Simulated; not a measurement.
# Mn2GeCoSe4, r2SCAN with spin-orbit coupling: a self-consistent calculation at fixed positions

Program: an electronic-structure code (development build), plane waves with its own PAW datasets. The cell is a known structure type with other elements put in, at an estimated volume. It was generated, and needn't be a real material.

## Input

Lengths are in Å, energies in eV and positions fractional. Keys for the starting density, mixing and convergence are left out.

```yaml
crystal:
  lattice:
    - [0.0, 5.649413, 0.0]
    - [5.649413, 0.0, 0.0]
    - [2.824706, 2.824706, -5.561214]
  atoms:
    - { symbol: Mn, position: [0.25, 0.75, 0.5], spin: 4.5, spin_axis: [0.41253, 0.41253, -0.81218] }
    - { symbol: Mn, position: [0.75, 0.25, 0.5], spin: -4.5, spin_axis: [0.41253, 0.41253, -0.81218] }
    - { symbol: Ge, position: [0.5, 0.5, 0.0] }
    - { symbol: Co, position: [0.0, 0.0, 0.0], spin: 3, spin_axis: [0.41253, 0.41253, -0.81218] }
    - { symbol: Se, position: [0.3794, 0.3794, 0.7526] }
    - { symbol: Se, position: [0.6206, 0.132, 0.2474] }
    - { symbol: Se, position: [0.868, 0.868, 0.7526] }
    - { symbol: Se, position: [0.132, 0.6206, 0.2474] }
kpoints:
  mp_grid: { grid: [4, 4, 3], shift: [0.0, 0.0, 0.5] }
magnetization:
  noncollinear: true
  spin_orbit: true
scf:
  occupations: { method: fermi_dirac, width: 0.082 }
hamiltonian:
  pseudopotentials: { kind: paw_fr }
  xc: r2scan
basis:
  ecutwfc: 500
```

## Result

- Free energy: -39138.6182 eV per cell, -4892.3273 eV per atom (its zero depends on the PAW datasets)
- Energy extrapolated to zero smearing: -39138.5793 eV per cell
- Valence electrons: 125
- k-points at the start of the run: 48
- Spin: spinor wavefunctions
- Total spin moment of the cell: about (0.8, 0.8, -1.5) μB

Electrons near each atom are the smooth valence density's integral over a sphere (radii in Å: Mn 1.40, Ge 1.40, Co 1.39, Se 1.40). The spheres may overlap, only waves up to 11 Å⁻¹ are summed, and the values aren't ionic charges. The spin moments are the program's own, under a smooth weight round each atom that overlaps its neighbours', so an atom can show some of a neighbour's spin and they needn't add up to the total.

| Atom | Electrons | Spin moment (x, y, z), μB |
|---|---|---|
| Mn 1 | 14.22 | 1.59, 1.59, -3.13 |
| Mn 2 | 14.22 | -1.59, -1.59, 3.13 |
| Ge 3 | 13.07 | -0.01, -0.01, 0.02 |
| Co 4 | 16.31 | 0.74, 0.74, -1.45 |
| Se 5 | 15.25 | 0.00, 0.00, 0.00 |
| Se 6 | 15.26 | 0.00, 0.00, 0.00 |
| Se 7 | 15.25 | 0.00, 0.00, 0.00 |
| Se 8 | 15.26 | 0.00, 0.00, 0.00 |

Long-wave Fourier components of the smooth valence density, as its integral over the cell times exp(-iG·r), in electrons:

| h k l | d, Å | Re | Im |
|---|---|---|---|
| 0 0 1 | 5.561 | 2.14 | 0.03 |
| 0 1 0 | 5.037 | 1.79 | -0.02 |
| 1 0 0 | 5.037 | 1.79 | -0.02 |
| 0 1 1 | 5.037 | 1.79 | 0.02 |
| 1 0 1 | 5.037 | 1.79 | 0.02 |
| 1 -1 0 | 3.995 | 1.37 | 0.00 |
| 1 1 1 | 3.995 | 1.42 | 0.00 |
| 1 1 0 | 3.244 | 44.7 | 45.8 |
| 1 -1 1 | 3.244 | 44.6 | 45.8 |
| 1 -1 -1 | 3.244 | 44.6 | -45.8 |
| 1 1 2 | 3.244 | 44.7 | -45.8 |
| 0 1 -1 | 3.100 | 4.15 | -0.05 |
| 1 0 -1 | 3.100 | 4.16 | -0.05 |
| 0 1 2 | 3.100 | 4.16 | 0.05 |

This state isn't known to be the ground state.
